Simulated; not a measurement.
# Rh4Er2, PBE +U: a self-consistent calculation at fixed positions

Program: an electronic-structure code (development build), plane waves with its own PAW datasets. The cell is a known structure type with other elements put in, then strained and with its atoms displaced. It was generated, and needn't be a real material.

## Input

Lengths are in Å, energies in eV and positions fractional. Keys for the starting density, mixing and convergence are left out.

```yaml
crystal:
  lattice:
    - [-0.051795, 3.704574, 3.622312]
    - [3.841621, -0.056206, 3.626723]
    - [3.865977, 3.733341, -0.080562]
  atoms:
    - { symbol: Rh, position: [0.595533, 0.634658, 0.637282] }
    - { symbol: Rh, position: [0.118412, 0.651526, 0.594252] }
    - { symbol: Rh, position: [0.649126, 0.640131, 0.099384] }
    - { symbol: Rh, position: [0.594368, 0.128606, 0.651314] }
    - { symbol: Er, position: [0.029515, 0.985699, 0.964096] }
    - { symbol: Er, position: [0.271089, 0.23684, 0.238123] }
kpoints:
  mp_grid: { grid: [4, 4, 4], shift: [0.5, 0.0, 0.0] }
magnetization:
  spin_polarized: true
scf:
  occupations: { method: fermi_dirac }
hamiltonian:
  pseudopotentials: { kind: paw }
  xc: pbe
  hubbard:
    projectors: all-electron-ortho-atomic
    sites:
      - { species: Er, l: f, u_eff: 3.83 }
      - { species: Rh, l: d, u_eff: 2.83 }
basis:
  ecutwfc: 420
```

## Result

- Free energy: -49780.8549 eV per cell, -8296.8092 eV per atom (its zero depends on the PAW datasets)
- Energy extrapolated to zero smearing: -49780.7656 eV per cell
- Valence electrons: 112
- k-points at the start of the run: 32
- Spin: collinear
- Total spin moment of the cell: about 5.9 μB

Electrons near each atom are the smooth valence density's integral over a sphere (radii in Å: Rh 1.40, Er 1.40). The spheres may overlap, only waves up to 11 Å⁻¹ are summed, and the values aren't ionic charges. The spin moments are the program's own, from other spheres that don't overlap.

| Atom | Electrons | Spin moment, μB |
|---|---|---|
| Rh 1 | 16.47 | -0.01 |
| Rh 2 | 16.44 | -0.01 |
| Rh 3 | 16.44 | -0.01 |
| Rh 4 | 16.47 | -0.01 |
| Er 5 | 19.92 | 2.92 |
| Er 6 | 19.89 | 2.90 |

Long-wave Fourier components of the smooth valence density, as the integral over the cell of the density times exp(-iG·r), in electrons:

| h k l | d, Å | Re | Im |
|---|---|---|---|
| 0 0 1 | 4.395 | 1.35 | 7.54 |
| 0 1 0 | 4.357 | 2.70 | 6.07 |
| 1 0 0 | 4.347 | -5.68 | -3.55 |
| 1 1 1 | 4.269 | -2.83 | 1.16 |
| 0 1 1 | 3.879 | -0.49 | 2.43 |
| 1 0 1 | 3.746 | -1.32 | 1.33 |
| 1 1 0 | 3.663 | -2.10 | -0.54 |
| 1 -1 0 | 2.705 | 25.9 | -8.82 |
| 1 0 -1 | 2.691 | 24.7 | 2.37 |
| 1 1 2 | 2.685 | 25.1 | 6.48 |
| 0 1 -1 | 2.650 | 25.8 | -3.83 |
| 1 2 1 | 2.637 | 25.5 | 1.91 |
| 2 1 1 | 2.590 | 25.5 | -5.67 |
| 0 1 2 | 2.333 | 15.8 | 32.7 |

This state isn't known to be the ground state. An open f shell has many self-consistent states, and a run often ends in a higher one.
